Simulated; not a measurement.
# BaTiO3, ωPBEh: a self-consistent calculation at fixed positions

Program: an electronic-structure code (development build), plane waves with its own PAW datasets. The cell matches entry 1507756 of the Crystallography Open Database, at 1.036 times its volume per atom.

## Input

Lengths are in Å, energies in eV and positions fractional. Keys for the starting density, mixing and convergence are left out.

```yaml
crystal:
  lattice:
    - [4.04711665, 0.0, 0.0]
    - [0.0, 4.04711665, 0.0]
    - [0.0, 0.0, 4.06441851]
  atoms:
    - { symbol: Ba, position: [0.0, 0.0, 0.0] }
    - { symbol: Ti, position: [0.5, 0.5, 0.482], spin: 1.0 }
    - { symbol: O, position: [0.5, 0.5, 0.016] }
    - { symbol: O, position: [0.5, 0.0, 0.515] }
    - { symbol: O, position: [0.0, 0.5, 0.515] }
kpoints:
  mp_grid: { grid: [3, 3, 3], shift: [0, 0, 0] }
magnetization:
  spin_polarized: true
scf:
  occupations: { method: fermi_dirac }
hamiltonian:
  pseudopotentials: { kind: paw }
  xc: wpbeh
basis:
  ecutwfc: 420
```

## Result

The hybrid ran on the mesh above. Its free energy and density were then corrected to a 5×5×5 mesh, by adding the change that a PBE run showed between the two meshes.

- Free energy: -10160.9327 eV per cell, -2032.1865 eV per atom (its zero depends on the PAW datasets)
- Valence electrons: 40
- k-points at the start of the run: 6
- Spin: collinear, with every site's spin moment under 0.01 μB

Electrons near each atom are the smooth valence density's integral over a sphere (radii in Å: Ba 1.40, Ti 1.40, O 0.95). The spheres may overlap, only waves up to 11 Å⁻¹ are summed, and the values aren't ionic charges.

| Atom | Electrons |
|---|---|
| Ba 1 | 7.40 |
| Ti 2 | 11.46 |
| O 3 | 5.73 |
| O 4 | 5.72 |
| O 5 | 5.72 |

Long-wave Fourier components of the smooth valence density, as its integral over the cell times exp(-iG·r), in electrons:

| h k l | d, Å | Re | Im |
|---|---|---|---|
| 0 0 1 | 4.064 | -8.43 | -0.53 |
| 0 1 0 | 4.047 | -8.48 | 0.00 |
| 1 0 0 | 4.047 | -8.48 | 0.00 |
| 0 1 1 | 2.868 | 5.51 | 1.24 |
| 0 1 -1 | 2.868 | 5.51 | -1.24 |
| 1 0 1 | 2.868 | 5.51 | 1.24 |
| 1 0 -1 | 2.868 | 5.51 | -1.24 |
| 1 1 0 | 2.862 | 5.50 | 0.00 |
| 1 -1 0 | 2.862 | 5.50 | 0.00 |
| 1 1 1 | 2.340 | 7.28 | -1.73 |
| 1 1 -1 | 2.340 | 7.28 | 1.73 |
| 1 -1 1 | 2.340 | 7.28 | -1.73 |
| 1 -1 -1 | 2.340 | 7.28 | 1.73 |
| 0 0 2 | 2.032 | 14.9 | -0.74 |

This state isn't known to be the ground state. A hybrid can settle in a wrong state on a partly filled d or f shell, so these values are doubtful.
